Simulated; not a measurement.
# Co2O2, r2SCAN: a self-consistent calculation at fixed positions

Program: an electronic-structure code (development build), plane waves with its own PAW datasets. The cell is a known structure type with other elements put in, at an estimated volume. It was generated, and needn't be a real material.

## Input

Lengths are in Å, energies in eV and positions fractional. Keys for the starting density, mixing and convergence are left out.

```yaml
crystal:
  lattice:
    - [2.18051663, 2.18051663, 0.0]
    - [-2.18051663, 2.18051663, 0.0]
    - [0.0, 0.0, 4.36103325]
  atoms:
    - { symbol: Co, position: [0.0, 0.0, 0.0], spin: 3.0 }
    - { symbol: Co, position: [0.5, 0.5, 0.5], spin: 3.0 }
    - { symbol: O, position: [0.0, 0.0, 0.5] }
    - { symbol: O, position: [0.5, 0.5, 0.0] }
kpoints:
  mp_grid: { grid: [6, 6, 4], shift: [0.0, 0.0, 0.0] }
magnetization:
  spin_polarized: true
scf:
  occupations: { method: fermi_dirac, width: 0.0149 }
hamiltonian:
  pseudopotentials: { kind: paw }
  xc: r2scan
basis:
  ecutwfc: 500
```

## Result

- Free energy: -11399.0226 eV per cell, -2849.7557 eV per atom (its zero depends on the PAW datasets)
- Energy extrapolated to zero smearing: -11399.0226 eV per cell
- Valence electrons: 46
- k-points at the start of the run: 76 (the crystal's symmetry wasn't imposed)
- Spin: collinear
- Total spin moment of the cell: about 6.0 μB

Electrons near each atom are the smooth valence density's integral over a sphere (radii in Å: Co 1.39, O 0.95). The spheres may overlap, only waves up to 11 Å⁻¹ are summed, and the values aren't ionic charges. The spin moments are the program's own, from other spheres that don't overlap.

| Atom | Electrons | Spin moment, μB |
|---|---|---|
| Co 1 | 16.20 | 2.63 |
| Co 2 | 16.20 | 2.63 |
| O 3 | 5.76 | 0.26 |
| O 4 | 5.76 | 0.26 |

Long-wave Fourier components of the smooth valence density, as its integral over the cell times exp(-iG·r), in electrons:

| h k l | d, Å | Re | Im |
|---|---|---|---|
| 0 1 1 | 2.518 | 14.8 | 0.00 |
| 0 1 -1 | 2.518 | 14.8 | 0.00 |
| 1 0 1 | 2.518 | 14.8 | 0.00 |
| 1 0 -1 | 2.518 | 14.8 | 0.00 |
| 1 1 0 | 2.180 | 27.3 | 0.00 |
| 1 -1 0 | 2.180 | 27.3 | 0.00 |
| 0 0 2 | 2.180 | 27.3 | 0.00 |
| 0 2 0 | 1.542 | 18.5 | 0.00 |
| 2 0 0 | 1.542 | 18.8 | 0.00 |
| 1 1 2 | 1.542 | 18.8 | 0.00 |
| 1 1 -2 | 1.542 | 18.5 | 0.00 |
| 1 -1 2 | 1.542 | 18.8 | 0.00 |
| 1 -1 -2 | 1.542 | 18.5 | 0.00 |
| 1 2 1 | 1.315 | 9.49 | 0.00 |

This state isn't known to be the ground state.
